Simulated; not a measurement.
# NaHoS2, a composed functional: a self-consistent calculation at fixed positions

Program: an electronic-structure code (development build), plane waves with its own PAW datasets. The cell is a known structure type with other elements put in, then strained and with its atoms displaced. It was generated, and needn't be a real material.

## Input

Lengths are in Å, energies in eV and positions fractional. Keys for the starting density, mixing and convergence are left out.

```yaml
crystal:
  lattice:
    - [3.769388, 0.071302, -0.117909]
    - [-1.822945, 3.279295, 0.063532]
    - [-2.073901, 1.078735, 6.986188]
  atoms:
    - { symbol: Na, position: [0.040344, 0.987423, 0.986568] }
    - { symbol: Ho, position: [0.534905, 0.505925, 0.485591] }
    - { symbol: S, position: [0.28091, 0.715064, 0.754916] }
    - { symbol: S, position: [0.773408, 0.200964, 0.312139] }
kpoints:
  mp_grid: { grid: [6, 6, 3], shift: [0.0, 0.5, 0.0] }
magnetization:
  spin_polarized: false
scf:
  occupations: { method: fermi_dirac }
  lower_state_search: "off"
hamiltonian:
  pseudopotentials: { kind: paw }
  xc: { exchange: pbe, correlation: pbe }
basis:
  ecutwfc: 420
```

## Result

- Free energy: -14613.4320 eV per cell, -3653.3580 eV per atom (its zero depends on the PAW datasets)
- Energy extrapolated to zero smearing: -14613.1080 eV per cell
- Valence electrons: 42
- k-points at the start of the run: 54
- Spin: not polarised

Electrons near each atom are the smooth valence density's integral over a sphere (radii in Å: Na 1.40, Ho 1.40, S 1.32). The spheres may overlap, only waves up to 11 Å⁻¹ are summed, and the values aren't ionic charges.

| Atom | Electrons |
|---|---|
| Na 1 | 8.30 |
| Ho 2 | 19.12 |
| S 3 | 5.32 |
| S 4 | 5.57 |

Long-wave Fourier components of the smooth valence density, as the integral over the cell of the density times exp(-iG·r), in electrons:

| h k l | d, Å | Re | Im |
|---|---|---|---|
| 0 0 1 | 6.916 | -12.4 | -0.55 |
| 0 0 2 | 3.458 | 15.8 | 6.48 |
| 0 1 0 | 3.269 | -7.15 | 1.13 |
| 1 0 0 | 3.257 | -7.42 | 1.44 |
| 1 0 -1 | 3.216 | 14.0 | -6.87 |
| 1 -1 -1 | 3.209 | -6.43 | 0.80 |
| 0 1 1 | 3.160 | 14.9 | 1.55 |
| 1 -1 0 | 3.029 | 14.8 | -2.34 |
| 1 -1 -2 | 2.805 | 22.2 | -7.72 |
| 0 1 -1 | 2.787 | 23.2 | 0.44 |
| 1 0 1 | 2.736 | 23.0 | -4.36 |
| 1 0 -2 | 2.664 | -4.10 | 2.64 |
| 0 1 2 | 2.595 | -4.73 | -0.38 |
| 1 -1 1 | 2.479 | -5.13 | -0.87 |

This state isn't known to be the ground state. Spin polarisation was switched off, and a magnetic state may lie much lower.
